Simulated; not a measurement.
# Ag8Se4, PBE with spin-orbit coupling: a self-consistent calculation at fixed positions

Program: an electronic-structure code (development build), plane waves with its own PAW datasets. The cell is a known structure type with other elements put in, at an estimated volume. It was generated, and needn't be a real material.

## Input

Lengths are in Å, energies in eV and positions fractional. Keys for the starting density, mixing and convergence are left out.

```yaml
crystal:
  lattice:
    - [7.775103, 0.0, 0.0]
    - [0.0, 4.305619, 0.0]
    - [3.043573, 0.0, 7.194863]
  atoms:
    - { symbol: Ag, position: [0.647, 0.152, 0.371] }
    - { symbol: Ag, position: [0.853, 0.652, 0.129] }
    - { symbol: Ag, position: [0.353, 0.848, 0.629] }
    - { symbol: Ag, position: [0.147, 0.348, 0.871] }
    - { symbol: Ag, position: [0.337, 0.837, 0.995] }
    - { symbol: Ag, position: [0.163, 0.337, 0.505] }
    - { symbol: Ag, position: [0.663, 0.163, 0.005] }
    - { symbol: Ag, position: [0.837, 0.663, 0.495] }
    - { symbol: Se, position: [0.029, 0.159, 0.243] }
    - { symbol: Se, position: [0.471, 0.659, 0.257] }
    - { symbol: Se, position: [0.971, 0.841, 0.757] }
    - { symbol: Se, position: [0.529, 0.341, 0.743] }
kpoints:
  mp_grid: { grid: [3, 4, 3], shift: [0.5, 0.0, 0.5] }
magnetization:
  noncollinear: true
  spin_orbit: true
scf:
  occupations: { method: methfessel_paxton, width: 0.0344 }
hamiltonian:
  pseudopotentials: { kind: paw_fr }
  xc: pbe
basis:
  ecutwfc: 420
```

## Result

- Free energy: -82620.6140 eV per cell, -6885.0512 eV per atom (its zero depends on the PAW datasets)
- Energy extrapolated to zero smearing: -82620.6137 eV per cell
- Valence electrons: 216
- k-points at the start of the run: 15
- Spin: spinor wavefunctions, with every site's spin moment under 0.01 μB

Electrons near each atom are the smooth valence density's integral over a sphere (radii in Å: Ag 1.40, Se 1.40). The spheres may overlap, only waves up to 11 Å⁻¹ are summed, and the values aren't ionic charges.

| Atom | Electrons |
|---|---|
| Ag 1 | 18.07 |
| Ag 2 | 18.07 |
| Ag 3 | 18.07 |
| Ag 4 | 18.07 |
| Ag 5 | 17.97 |
| Ag 6 | 17.97 |
| Ag 7 | 17.97 |
| Ag 8 | 17.97 |
| Se 9 | 14.96 |
| Se 10 | 14.96 |
| Se 11 | 14.96 |
| Se 12 | 14.96 |

Long-wave Fourier components of the smooth valence density, as the integral over the cell of the density times exp(-iG·r), in electrons:

| h k l | d, Å | Re | Im |
|---|---|---|---|
| 1 0 1 | 6.496 | 26.5 | 0.00 |
| 1 0 -1 | 4.306 | -31.9 | 0.00 |
| 0 1 1 | 3.695 | 8.12 | 0.00 |
| 0 1 -1 | 3.695 | 8.12 | 0.00 |
| 1 1 0 | 3.690 | -9.48 | 0.00 |
| 1 -1 0 | 3.690 | -9.48 | 0.00 |
| 0 0 2 | 3.597 | 5.52 | 0.00 |
| 1 1 1 | 3.589 | -3.29 | 0.00 |
| 1 -1 1 | 3.589 | 3.29 | 0.00 |
| 2 0 0 | 3.580 | 3.59 | 0.00 |
| 2 0 2 | 3.248 | -19.4 | 0.00 |
| 1 1 -1 | 3.045 | 31.3 | 0.00 |
| 1 -1 -1 | 3.045 | -31.3 | 0.00 |
| 1 1 2 | 2.881 | -56.3 | 0.00 |

This state isn't known to be the ground state.
